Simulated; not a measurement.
# AgMgAs, r2SCAN: a self-consistent calculation at fixed positions

Program: an electronic-structure code (development build), plane waves with its own PAW datasets. The cell matches entry 1509198 of the Crystallography Open Database, at 0.997 times its volume per atom.

## Input

Lengths are in Å, energies in eV and positions fractional. Keys for the starting density, mixing and convergence are left out.

```yaml
crystal:
  lattice:
    - [0.0, 3.116778, 3.116778]
    - [3.116778, 0.0, 3.116778]
    - [3.116778, 3.116778, 0.0]
  atoms:
    - { symbol: Ag, position: [0.25, 0.25, 0.25] }
    - { symbol: Mg, position: [0.0, 0.0, 0.0] }
    - { symbol: As, position: [0.5, 0.5, 0.5] }
kpoints:
  mp_grid: { grid: [5, 5, 5], shift: [0.0, 0.0, 0.0] }
magnetization:
  spin_polarized: false
scf:
  occupations: { method: cold, width: 0.0388 }
  lower_state_search: "off"
hamiltonian:
  pseudopotentials: { kind: paw }
  xc: r2scan
basis:
  ecutwfc: 500
```

## Result

- Free energy: -14395.6551 eV per cell, -4798.5517 eV per atom (its zero depends on the PAW datasets)
- Energy extrapolated to zero smearing: -14395.6548 eV per cell
- Valence electrons: 44
- k-points at the start of the run: 10
- Spin: not polarised

Electrons near each atom are the smooth valence density's integral over a sphere (radii in Å: Ag 1.40, Mg 1.40, As 1.40). The spheres may overlap, only waves up to 11 Å⁻¹ are summed, and the values aren't ionic charges.

| Atom | Electrons |
|---|---|
| Ag 1 | 18.25 |
| Mg 2 | 8.88 |
| As 3 | 14.09 |

Long-wave Fourier components of the smooth valence density, as its integral over the cell times exp(-iG·r), in electrons:

| h k l | d, Å | Re | Im |
|---|---|---|---|
| 0 0 1 | 3.599 | -3.66 | -14.2 |
| 0 1 0 | 3.599 | -3.66 | -14.2 |
| 1 0 0 | 3.599 | -3.66 | -14.2 |
| 1 1 1 | 3.599 | -3.66 | 14.2 |
| 0 1 1 | 3.117 | 4.50 | 0.00 |
| 1 0 1 | 3.117 | 4.50 | 0.00 |
| 1 1 0 | 3.117 | 4.50 | 0.00 |
| 0 1 -1 | 2.204 | 23.3 | 0.00 |
| 1 0 -1 | 2.204 | 23.3 | 0.00 |
| 1 1 2 | 2.204 | 23.3 | 0.00 |
| 1 2 1 | 2.204 | 23.3 | 0.00 |
| 1 -1 0 | 2.204 | 23.3 | 0.00 |
| 2 1 1 | 2.204 | 23.3 | 0.00 |
| 0 1 2 | 1.879 | -1.11 | 7.56 |

This state isn't known to be the ground state.
